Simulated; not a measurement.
# Al12Zn4, a composed functional: a self-consistent calculation at fixed positions

Program: an electronic-structure code (development build), plane waves with its own PAW datasets. The cell is a known structure type with other elements put in, then strained and with its atoms displaced. It was generated, and needn't be a real material.

## Input

Lengths are in Å, energies in eV and positions fractional. Keys for the starting density, mixing and convergence are left out.

```yaml
crystal:
  lattice:
    - [-0.048019, 3.504257, 0.019002]
    - [8.086881, -1.86166, 0.081803]
    - [1.606506, -0.066455, -8.001676]
  atoms:
    - { symbol: Al, position: [0.032676, 0.980297, 0.874719] }
    - { symbol: Al, position: [0.925715, 0.730274, 0.626621] }
    - { symbol: Al, position: [0.504415, 0.007234, 0.109479] }
    - { symbol: Al, position: [0.753192, 0.517143, 0.953889] }
    - { symbol: Zn, position: [0.024296, 0.987121, 0.377046] }
    - { symbol: Al, position: [0.260528, 0.522546, 0.726022] }
    - { symbol: Al, position: [0.098561, 0.294898, 0.473249] }
    - { symbol: Zn, position: [0.355916, 0.774535, 0.870098] }
    - { symbol: Al, position: [0.24565, 0.516818, 0.203737] }
    - { symbol: Al, position: [0.650002, 0.259627, 0.72228] }
    - { symbol: Al, position: [0.556711, 0.020846, 0.588574] }
    - { symbol: Zn, position: [0.601229, 0.487579, 0.490965] }
    - { symbol: Al, position: [0.655263, 0.222897, 0.263095] }
    - { symbol: Al, position: [0.4036, 0.758406, 0.403024] }
    - { symbol: Zn, position: [0.206733, 0.23251, 0.001161] }
    - { symbol: Al, position: [0.863556, 0.741069, 0.133297] }
kpoints:
  mp_grid: { grid: [5, 3, 3], shift: [0.0, 0.5, 0.0] }
magnetization:
  spin_polarized: false
scf:
  occupations: { method: fermi_dirac, width: 0.0889 }
  lower_state_search: "off"
hamiltonian:
  pseudopotentials: { kind: paw }
  xc: { exchange: { b88: 0.65, rpbe: 0.35 }, correlation: lyp }
basis:
  ecutwfc: 420
```

## Result

- Free energy: -19788.9906 eV per cell, -1236.8119 eV per atom (its zero depends on the PAW datasets)
- Energy extrapolated to zero smearing: -19788.9031 eV per cell
- Valence electrons: 84
- k-points at the start of the run: 23
- Spin: not polarised

Electrons near each atom are the smooth valence density's integral over a sphere (radii in Å: Al 1.40, Zn 1.40). The spheres may overlap, only waves up to 11 Å⁻¹ are summed, and the values aren't ionic charges.

| Atom | Electrons |
|---|---|
| Al 1 | 2.50 |
| Al 2 | 2.64 |
| Al 3 | 2.47 |
| Al 4 | 2.42 |
| Zn 5 | 11.77 |
| Al 6 | 2.63 |
| Al 7 | 2.76 |
| Zn 8 | 11.79 |
| Al 9 | 2.41 |
| Al 10 | 2.41 |
| Al 11 | 2.42 |
| Zn 12 | 11.98 |
| Al 13 | 2.47 |
| Al 14 | 2.49 |
| Zn 15 | 11.60 |
| Al 16 | 2.45 |

Long-wave Fourier components of the smooth valence density, as its integral over the cell times exp(-iG·r), in electrons:

| h k l | d, Å | Re | Im |
|---|---|---|---|
| 0 0 1 | 8.019 | -1.23 | -0.05 |
| 0 1 0 | 7.921 | 2.25 | 0.81 |
| 0 1 1 | 6.244 | -1.64 | -7.61 |
| 0 1 -1 | 5.176 | 11.4 | 3.55 |
| 0 0 2 | 4.010 | 17.6 | 17.7 |
| 0 2 0 | 3.961 | 0.56 | 2.87 |
| 0 1 2 | 3.879 | -15.9 | -0.16 |
| 0 2 1 | 3.846 | -28.6 | -15.0 |
| 1 -1 0 | 3.438 | 14.9 | -2.21 |
| 1 0 0 | 3.403 | -1.97 | -11.1 |
| 0 1 -2 | 3.337 | 2.14 | -18.3 |
| 0 2 -1 | 3.315 | -25.7 | 8.65 |
| 1 -1 -1 | 3.221 | -4.39 | 21.0 |
| 1 0 1 | 3.166 | 3.92 | -25.1 |

This state isn't known to be the ground state.
